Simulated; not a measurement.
# Cl8Cu2Rb4, RPBE: a self-consistent calculation at fixed positions

Program: an electronic-structure code (development build), plane waves with its own PAW datasets. The cell matches entry 1528214 of the Crystallography Open Database, at 1.022 times its volume per atom.

## Input

Lengths are in Å, energies in eV and positions fractional. Keys for the starting density, mixing and convergence are left out.

```yaml
crystal:
  lattice:
    - [7.82494805, 3.6253477, 0.0]
    - [7.82494805, -3.6253477, 0.0]
    - [0.0, 0.0, -7.24062078]
  atoms:
    - { symbol: Cl, position: [0.1496, 0.1496, 0.0] }
    - { symbol: Cl, position: [0.3504, 0.3504, 0.5] }
    - { symbol: Cl, position: [0.8504, 0.8504, 0.0] }
    - { symbol: Cl, position: [0.6496, 0.6496, 0.5] }
    - { symbol: Cl, position: [0.234, 0.766, 0.768] }
    - { symbol: Cl, position: [0.266, 0.734, 0.268] }
    - { symbol: Cl, position: [0.766, 0.234, 0.232] }
    - { symbol: Cl, position: [0.734, 0.266, 0.732] }
    - { symbol: Cu, position: [0.0, 0.0, 0.0] }
    - { symbol: Cu, position: [0.5, 0.5, 0.5] }
    - { symbol: Rb, position: [0.3584, 0.3584, 0.0] }
    - { symbol: Rb, position: [0.1416, 0.1416, 0.5] }
    - { symbol: Rb, position: [0.6416, 0.6416, 0.0] }
    - { symbol: Rb, position: [0.8584, 0.8584, 0.5] }
kpoints:
  mp_grid: { grid: [3, 3, 3], shift: [0.5, 0.5, 0.0] }
magnetization:
  spin_polarized: false
scf:
  occupations: { method: fermi_dirac }
  lower_state_search: "off"
hamiltonian:
  pseudopotentials: { kind: paw }
  xc: rpbe
basis:
  ecutwfc: 420
```

## Result

- Free energy: -35041.9199 eV per cell, -2502.9943 eV per atom (its zero depends on the PAW datasets)
- Energy extrapolated to zero smearing: -35041.7999 eV per cell
- Valence electrons: 130
- k-points at the start of the run: 8
- Spin: not polarised

Electrons near each atom are the smooth valence density's integral over a sphere (radii in Å: Cl 1.28, Cu 1.40, Rb 1.40). The spheres may overlap, only waves up to 11 Å⁻¹ are summed, and the values aren't ionic charges.

| Atom | Electrons |
|---|---|
| Cl 1 | 6.23 |
| Cl 2 | 6.23 |
| Cl 3 | 6.23 |
| Cl 4 | 6.23 |
| Cl 5 | 6.23 |
| Cl 6 | 6.23 |
| Cl 7 | 6.23 |
| Cl 8 | 6.23 |
| Cu 9 | 18.33 |
| Cu 10 | 18.33 |
| Rb 11 | 7.47 |
| Rb 12 | 7.47 |
| Rb 13 | 7.47 |
| Rb 14 | 7.47 |

Long-wave Fourier components of the smooth valence density, as its integral over the cell times exp(-iG·r), in electrons:

| h k l | d, Å | Re | Im |
|---|---|---|---|
| 1 1 0 | 7.825 | 47.6 | 0.00 |
| 0 1 1 | 4.869 | 30.7 | 0.00 |
| 0 1 -1 | 4.869 | 30.7 | 0.00 |
| 1 0 1 | 4.869 | 30.7 | 0.00 |
| 1 0 -1 | 4.869 | 30.7 | 0.00 |
| 2 2 0 | 3.913 | 14.9 | 0.00 |
| 1 2 1 | 3.655 | 32.6 | 0.00 |
| 1 2 -1 | 3.655 | 32.6 | 0.00 |
| 2 1 1 | 3.655 | 32.6 | 0.00 |
| 2 1 -1 | 3.655 | 32.6 | 0.00 |
| 1 -1 0 | 3.625 | 51.9 | 0.00 |
| 0 0 2 | 3.620 | 52.0 | 0.00 |
| 0 2 0 | 3.289 | 5.51 | 0.00 |
| 2 0 0 | 3.289 | 5.51 | 0.00 |

This state isn't known to be the ground state.
